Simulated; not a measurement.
# Pd, a composed functional: a self-consistent calculation at fixed positions

Program: an electronic-structure code (development build), plane waves with its own PAW datasets. The cell is a known structure type with other elements put in, at an estimated volume. It was generated, and needn't be a real material.

## Input

Lengths are in Å, energies in eV and positions fractional. Keys for the starting density, mixing and convergence are left out.

```yaml
crystal:
  lattice:
    - [-1.531483, 1.531483, 1.531483]
    - [1.531483, -1.531483, 1.531483]
    - [1.531483, 1.531483, -1.531483]
  atoms:
    - { symbol: Pd, position: [0.0, 0.0, 0.0], spin: 1.0 }
kpoints:
  mp_grid: { grid: [8, 8, 8], shift: [0, 0, 0] }
magnetization:
  spin_polarized: true
scf:
  occupations: { method: fermi_dirac }
hamiltonian:
  pseudopotentials: { kind: paw }
  xc: { exchange: pbe, correlation: pbe, exx: { coeff: 0.056 } }
basis:
  ecutwfc: 420
```

## Result

- Free energy: -6973.1471 eV per cell, -6973.1471 eV per atom (its zero depends on the PAW datasets)
- Energy extrapolated to zero smearing: -6973.1297 eV per cell
- Valence electrons: 18
- k-points at the start of the run: 29
- Spin: collinear, with every site's spin moment under 0.01 μB

Electrons near each atom are the smooth valence density's integral over a sphere (radii in Å: Pd 1.40). The spheres may overlap, only waves up to 11 Å⁻¹ are summed, and the values aren't ionic charges.

| Atom | Electrons |
|---|---|
| Pd 1 | 17.43 |

Long-wave Fourier components of the smooth valence density, as its integral over the cell times exp(-iG·r), in electrons:

| h k l | d, Å | Re | Im |
|---|---|---|---|
| 0 0 1 | 2.166 | 8.28 | 0.00 |
| 0 1 0 | 2.166 | 8.28 | 0.00 |
| 0 1 -1 | 2.166 | 8.28 | 0.00 |
| 1 0 0 | 2.166 | 8.28 | 0.00 |
| 1 0 -1 | 2.166 | 8.28 | 0.00 |
| 1 -1 0 | 2.166 | 8.28 | 0.00 |
| 1 1 -1 | 1.532 | 4.47 | 0.00 |
| 1 -1 1 | 1.532 | 4.47 | 0.00 |
| 1 -1 -1 | 1.532 | 4.47 | 0.00 |
| 0 2 -1 | 1.250 | 2.41 | 0.00 |
| 1 1 0 | 1.250 | 2.41 | 0.00 |
| 1 1 -2 | 1.250 | 2.41 | 0.00 |
| 2 0 -1 | 1.250 | 2.41 | 0.00 |
| 0 1 1 | 1.250 | 2.41 | 0.00 |

This state isn't known to be the ground state.
